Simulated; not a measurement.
# PrRh2Si2, PBE: a self-consistent calculation at fixed positions

Program: an electronic-structure code (development build), plane waves with its own PAW datasets. The cell is a known structure type with other elements put in, at an estimated volume. It was generated, and needn't be a real material.

## Input

Lengths are in Å, energies in eV and positions fractional. Keys for the starting density, mixing and convergence are left out.

```yaml
crystal:
  lattice:
    - [0.0, 4.117903, 0.0]
    - [4.117903, 0.0, 0.0]
    - [2.058952, 2.058952, -5.071739]
  atoms:
    - { symbol: Pr, position: [0.0, 0.0, 0.0] }
    - { symbol: Rh, position: [0.75, 0.25, 0.5] }
    - { symbol: Rh, position: [0.25, 0.75, 0.5] }
    - { symbol: Si, position: [0.377, 0.377, 0.246] }
    - { symbol: Si, position: [0.623, 0.623, 0.754] }
kpoints:
  mp_grid: { grid: [5, 5, 4], shift: [0.5, 0.5, 0.0] }
magnetization:
  spin_polarized: false
scf:
  occupations: { method: fermi_dirac }
  lower_state_search: "off"
hamiltonian:
  pseudopotentials: { kind: paw }
  xc: pbe
basis:
  ecutwfc: 420
```

## Result

- Free energy: -21016.8648 eV per cell, -4203.3730 eV per atom (its zero depends on the PAW datasets)
- Energy extrapolated to zero smearing: -21016.6447 eV per cell
- Valence electrons: 55
- k-points at the start of the run: 33
- Spin: not polarised

Electrons near each atom are the smooth valence density's integral over a sphere (radii in Å: Pr 1.40, Rh 1.40, Si 1.40). The spheres may overlap, only waves up to 11 Å⁻¹ are summed, and the values aren't ionic charges.

| Atom | Electrons |
|---|---|
| Pr 1 | 10.41 |
| Rh 2 | 16.48 |
| Rh 3 | 16.48 |
| Si 4 | 3.76 |
| Si 5 | 3.76 |

Long-wave Fourier components of the smooth valence density, as its integral over the cell times exp(-iG·r), in electrons:

| h k l | d, Å | Re | Im |
|---|---|---|---|
| 0 0 1 | 5.072 | -19.1 | 0.00 |
| 0 1 0 | 3.816 | 4.83 | 0.00 |
| 0 1 1 | 3.816 | 4.83 | 0.00 |
| 1 0 0 | 3.816 | 4.83 | 0.00 |
| 1 0 1 | 3.816 | 4.83 | 0.00 |
| 1 1 1 | 2.912 | -13.7 | 0.00 |
| 1 -1 0 | 2.912 | -13.7 | 0.00 |
| 0 1 2 | 2.613 | 5.34 | 0.00 |
| 0 1 -1 | 2.613 | 5.34 | 0.00 |
| 1 0 2 | 2.613 | 5.34 | 0.00 |
| 1 0 -1 | 2.613 | 5.34 | 0.00 |
| 0 0 2 | 2.536 | 21.1 | 0.00 |
| 1 -1 1 | 2.525 | 22.2 | 0.00 |
| 1 -1 -1 | 2.525 | 22.2 | 0.00 |

This state isn't known to be the ground state.
